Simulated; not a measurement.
# Cl2B2N2H10, a composed functional: a self-consistent calculation at fixed positions

Program: an electronic-structure code (development build), plane waves with its own PAW datasets. The cell is a known structure type with other elements put in, at an estimated volume, with no exact symmetry. It was generated, and needn't be a real material.

## Input

Lengths are in Å, energies in eV and positions fractional. Keys for the starting density, mixing and convergence are left out.

```yaml
crystal:
  lattice:
    - [3.33408091, 2.94183413, -0.01116242]
    - [3.32663799, -2.93341124, -0.00309875]
    - [0.01764216, 0.01128775, -8.25572767]
  atoms:
    - { symbol: Cl, position: [0.668606, 0.327814, 0.152081] }
    - { symbol: Cl, position: [0.323846, 0.667715, 0.66347] }
    - { symbol: B, position: [0.861516, 0.153002, 0.972173] }
    - { symbol: B, position: [0.134193, 0.85134, 0.483438] }
    - { symbol: "N", position: [0.111512, 0.899013, 0.044829] }
    - { symbol: "N", position: [0.900473, 0.113975, 0.544683] }
    - { symbol: H, position: [0.965449, 0.316873, 0.922847] }
    - { symbol: H, position: [0.035478, 0.686641, 0.414562] }
    - { symbol: H, position: [0.69736, 0.005553, 0.899607] }
    - { symbol: H, position: [0.318309, 0.981083, 0.409344] }
    - { symbol: H, position: [0.219641, 0.787929, 0.95209] }
    - { symbol: H, position: [0.786356, 0.214615, 0.467442] }
    - { symbol: H, position: [0.997126, 0.737031, 0.127673] }
    - { symbol: H, position: [0.008789, 0.242738, 0.629518] }
    - { symbol: H, position: [0.252664, 0.973043, 0.123164] }
    - { symbol: H, position: [0.732449, 0.021467, 0.609517] }
kpoints:
  mp_grid: { grid: [4, 4, 2], shift: [0.0, 0.5, 0.5] }
magnetization:
  spin_polarized: false
scf:
  occupations: { method: fermi_dirac }
  lower_state_search: "off"
hamiltonian:
  pseudopotentials: { kind: paw }
  xc: { exchange: rpbe, correlation: lda }
basis:
  ecutwfc: 420
```

## Result

- Free energy: -3480.7180 eV per cell, -217.5449 eV per atom (its zero depends on the PAW datasets)
- Energy extrapolated to zero smearing: -3480.7180 eV per cell
- Valence electrons: 40
- k-points at the start of the run: 16
- Spin: not polarised

Electrons near each atom are the smooth valence density's integral over a sphere (radii in Å: Cl 1.28, B 1.15, N 1.02, H 0.66). The spheres may overlap, only waves up to 11 Å⁻¹ are summed, and the values aren't ionic charges.

| Atom | Electrons |
|---|---|
| Cl 1 | 6.40 |
| Cl 2 | 6.39 |
| B 3 | 3.95 |
| B 4 | 3.93 |
| N 5 | 5.56 |
| N 6 | 5.72 |
| H 7 | 1.02 |
| H 8 | 0.95 |
| H 9 | 0.83 |
| H 10 | 0.82 |
| H 11 | 1.00 |
| H 12 | 1.22 |
| H 13 | 0.75 |
| H 14 | 0.88 |
| H 15 | 1.02 |
| H 16 | 0.93 |

Long-wave Fourier components of the smooth valence density, as its integral over the cell times exp(-iG·r), in electrons:

| h k l | d, Å | Re | Im |
|---|---|---|---|
| 0 0 1 | 8.256 | 0.31 | 0.45 |
| 1 0 0 | 4.412 | 7.18 | -0.32 |
| 0 1 0 | 4.401 | 6.75 | -0.27 |
| 0 0 2 | 4.128 | 9.56 | -11.2 |
| 1 0 1 | 3.899 | 3.15 | 2.20 |
| 0 1 1 | 3.885 | -3.46 | -1.95 |
| 1 0 -1 | 3.883 | -3.82 | 1.82 |
| 0 1 -1 | 3.882 | 3.32 | -1.78 |
| 1 1 0 | 3.330 | 19.0 | -0.30 |
| 1 1 1 | 3.093 | 0.11 | -0.16 |
| 1 1 -1 | 3.084 | 0.28 | -0.68 |
| 1 0 2 | 3.022 | 8.27 | 0.94 |
| 0 1 2 | 3.012 | 7.68 | 0.14 |
| 0 1 -2 | 3.009 | 8.36 | -1.39 |

This state isn't known to be the ground state.
